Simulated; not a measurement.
# Al2F6, PBE: a self-consistent calculation at fixed positions

Program: an electronic-structure code (development build), plane waves with its own PAW datasets. The cell matches entry 1000467 of the Crystallography Open Database, at 0.975 times its volume per atom.

## Input

Lengths are in Å, energies in eV and positions fractional. Keys for the starting density, mixing and convergence are left out.

```yaml
crystal:
  lattice:
    - [4.888446, 0.0, 0.0]
    - [-2.444223, 4.23352, 0.0]
    - [-2.444223, 1.41117, 4.113344]
  atoms:
    - { symbol: Al, position: [0.0, 0.0, 0.0] }
    - { symbol: Al, position: [0.5, 0.5, 0.5] }
    - { symbol: F, position: [0.6775, 0.75, 0.75] }
    - { symbol: F, position: [0.25, 0.1775, 0.75] }
    - { symbol: F, position: [0.8225, 0.3225, 0.75] }
    - { symbol: F, position: [0.3225, 0.25, 0.25] }
    - { symbol: F, position: [0.75, 0.8225, 0.25] }
    - { symbol: F, position: [0.1775, 0.6775, 0.25] }
kpoints:
  mp_grid: { grid: [5, 5, 5], shift: [0.0, 0.0, 0.5] }
magnetization:
  spin_polarized: false
scf:
  occupations: { method: fermi_dirac }
  lower_state_search: "off"
hamiltonian:
  pseudopotentials: { kind: paw }
  xc: pbe
basis:
  ecutwfc: 420
```

## Result

- Free energy: -5936.5504 eV per cell, -742.0688 eV per atom (its zero depends on the PAW datasets)
- Energy extrapolated to zero smearing: -5936.5504 eV per cell
- Valence electrons: 48
- k-points at the start of the run: 19
- Spin: not polarised

Electrons near each atom are the smooth valence density's integral over a sphere (radii in Å: Al 1.40, F 0.96). The spheres may overlap, only waves up to 11 Å⁻¹ are summed, and the values aren't ionic charges.

| Atom | Electrons |
|---|---|
| Al 1 | 5.05 |
| Al 2 | 5.05 |
| F 3 | 6.85 |
| F 4 | 6.85 |
| F 5 | 6.85 |
| F 6 | 6.85 |
| F 7 | 6.85 |
| F 8 | 6.85 |

Long-wave Fourier components of the smooth valence density, as its integral over the cell times exp(-iG·r), in electrons:

| h k l | d, Å | Re | Im |
|---|---|---|---|
| 0 1 1 | 3.491 | 10.6 | 0.00 |
| 1 0 -1 | 3.491 | 10.6 | 0.00 |
| 1 -1 0 | 3.491 | 10.6 | 0.00 |
| 0 1 -1 | 2.493 | -7.60 | 0.00 |
| 1 0 1 | 2.493 | -7.60 | 0.00 |
| 1 -1 -2 | 2.493 | -7.60 | 0.00 |
| 1 1 0 | 2.444 | -11.2 | 0.00 |
| 1 -2 -1 | 2.444 | -11.2 | 0.00 |
| 2 -1 -1 | 2.444 | -11.2 | 0.00 |
| 1 1 -1 | 2.101 | -14.1 | 0.00 |
| 1 1 1 | 2.101 | 14.1 | 0.00 |
| 1 -2 0 | 2.101 | 14.1 | 0.00 |
| 1 -2 -2 | 2.101 | -14.1 | 0.00 |
| 2 -1 0 | 2.101 | -14.1 | 0.00 |

This state isn't known to be the ground state.
